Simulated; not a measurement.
# O8W2CuLi2, PBE: a self-consistent calculation at fixed positions

Program: an electronic-structure code (development build), plane waves with its own PAW datasets. The cell is disordered. It was generated, and needn't be a real material.

## Input

Lengths are in Å, energies in eV and positions fractional. Keys for the starting density, mixing and convergence are left out.

```yaml
crystal:
  lattice:
    - [5.322612, -0.153144, 0.272449]
    - [-0.527196, 5.628549, -0.055318]
    - [0.162114, 0.384082, 5.198114]
  atoms:
    - { symbol: O, position: [0.716409, 0.26058, 0.669096] }
    - { symbol: O, position: [0.781677, 0.545913, 0.510755] }
    - { symbol: W, position: [0.583704, 0.05816, 0.08519] }
    - { symbol: W, position: [0.813309, 0.588417, 0.042652] }
    - { symbol: Cu, position: [0.291727, 0.479925, 0.158673] }
    - { symbol: O, position: [0.432451, 0.278972, 0.487723] }
    - { symbol: O, position: [0.479613, 0.429236, 0.776228] }
    - { symbol: Li, position: [0.182297, 0.619099, 0.622499] }
    - { symbol: Li, position: [0.84282, 0.918795, 0.605606] }
    - { symbol: O, position: [0.211157, 0.017081, 0.834824] }
    - { symbol: O, position: [0.548964, 0.718113, 0.398718] }
    - { symbol: O, position: [0.970212, 0.315099, 0.427195] }
    - { symbol: O, position: [0.177792, 0.021069, 0.334037] }
kpoints:
  mp_grid: { grid: [4, 3, 4], shift: [0.5, 0.5, 0.5] }
magnetization:
  spin_polarized: false
scf:
  occupations: { method: fermi_dirac }
  lower_state_search: "off"
hamiltonian:
  pseudopotentials: { kind: paw }
  xc: pbe
basis:
  ecutwfc: 420
```

## Result

- Free energy: -32313.2192 eV per cell, -2485.6322 eV per atom (its zero depends on the PAW datasets)
- Energy extrapolated to zero smearing: -32313.0566 eV per cell
- Valence electrons: 101
- k-points at the start of the run: 24
- Spin: not polarised

Electrons near each atom are the smooth valence density's integral over a sphere (radii in Å: O 0.95, W 1.40, Cu 1.40, Li 1.40). The spheres may overlap, only waves up to 11 Å⁻¹ are summed, and the values aren't ionic charges.

| Atom | Electrons |
|---|---|
| O 1 | 5.44 |
| O 2 | 5.46 |
| W 3 | 11.72 |
| W 4 | 11.85 |
| Cu 5 | 18.36 |
| O 6 | 5.34 |
| O 7 | 5.44 |
| Li 8 | 2.83 |
| Li 9 | 2.95 |
| O 10 | 5.29 |
| O 11 | 5.46 |
| O 12 | 5.40 |
| O 13 | 5.32 |

Long-wave Fourier components of the smooth valence density, as its integral over the cell times exp(-iG·r), in electrons:

| h k l | d, Å | Re | Im |
|---|---|---|---|
| 0 1 0 | 5.597 | -19.6 | -9.89 |
| 1 0 0 | 5.271 | -13.8 | -1.32 |
| 0 0 1 | 5.185 | 4.01 | -15.3 |
| 1 -1 0 | 4.108 | 5.85 | -3.46 |
| 0 1 1 | 3.946 | 1.36 | 12.4 |
| 1 0 1 | 3.871 | -15.4 | -1.31 |
| 0 1 -1 | 3.675 | -4.44 | -3.29 |
| 1 1 0 | 3.614 | -3.54 | 5.77 |
| 1 0 -1 | 3.544 | 5.67 | -6.19 |
| 1 -1 1 | 3.246 | 13.5 | -0.34 |
| 1 -1 -1 | 3.195 | -18.3 | 3.72 |
| 1 1 1 | 3.125 | -1.90 | 23.1 |
| 1 1 -1 | 2.827 | -10.7 | 2.96 |
| 0 2 0 | 2.798 | 22.0 | -4.55 |

This state isn't known to be the ground state.
